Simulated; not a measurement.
# NbAg2, PBE: a self-consistent calculation at fixed positions

Program: an electronic-structure code (development build), plane waves with its own PAW datasets. The cell is a known structure type with other elements put in, then strained and with its atoms displaced. It was generated, and needn't be a real material.

## Input

Lengths are in Å, energies in eV and positions fractional. Keys for the starting density, mixing and convergence are left out.

```yaml
crystal:
  lattice:
    - [2.209206, 3.702588, 0.075197]
    - [-2.299978, 3.754995, 0.069091]
    - [0.004234, 0.057764, 3.071351]
  atoms:
    - { symbol: Nb, position: [0.003309, 0.00902, 0.983866] }
    - { symbol: Ag, position: [0.328444, 0.37953, 0.632744] }
    - { symbol: Ag, position: [0.707847, 0.650941, 0.512257] }
kpoints:
  mp_grid: { grid: [5, 5, 6], shift: [0.0, 0.5, 0.0] }
magnetization:
  spin_polarized: false
scf:
  occupations: { method: fermi_dirac }
  lower_state_search: "off"
hamiltonian:
  pseudopotentials: { kind: paw }
  xc: pbe
basis:
  ecutwfc: 420
```

## Result

- Free energy: -19731.4235 eV per cell, -6577.1412 eV per atom (its zero depends on the PAW datasets)
- Energy extrapolated to zero smearing: -19731.3918 eV per cell
- Valence electrons: 51
- k-points at the start of the run: 76
- Spin: not polarised

Electrons near each atom are the smooth valence density's integral over a sphere (radii in Å: Nb 1.40, Ag 1.40). The spheres may overlap, only waves up to 11 Å⁻¹ are summed, and the values aren't ionic charges.

| Atom | Electrons |
|---|---|
| Nb 1 | 11.20 |
| Ag 2 | 18.47 |
| Ag 3 | 18.44 |

Long-wave Fourier components of the smooth valence density, as its integral over the cell times exp(-iG·r), in electrons:

| h k l | d, Å | Re | Im |
|---|---|---|---|
| 0 1 0 | 3.899 | -10.7 | 1.37 |
| 1 0 0 | 3.817 | -2.24 | 1.06 |
| 1 1 0 | 3.726 | -4.57 | 2.11 |
| 0 0 1 | 3.070 | -14.6 | 11.2 |
| 0 1 1 | 2.432 | 20.9 | -9.54 |
| 1 0 1 | 2.419 | 17.1 | -7.31 |
| 1 1 1 | 2.415 | 6.58 | -1.07 |
| 0 1 -1 | 2.392 | 11.3 | 1.63 |
| 1 0 -1 | 2.366 | 4.83 | -0.62 |
| 1 1 -1 | 2.326 | 19.3 | 2.81 |
| 1 -1 0 | 2.254 | 22.8 | -0.17 |
| 1 2 0 | 2.198 | 21.7 | -6.06 |
| 2 1 0 | 2.154 | 21.6 | -6.21 |
| 0 2 0 | 1.949 | 1.48 | -0.01 |

This state isn't known to be the ground state.
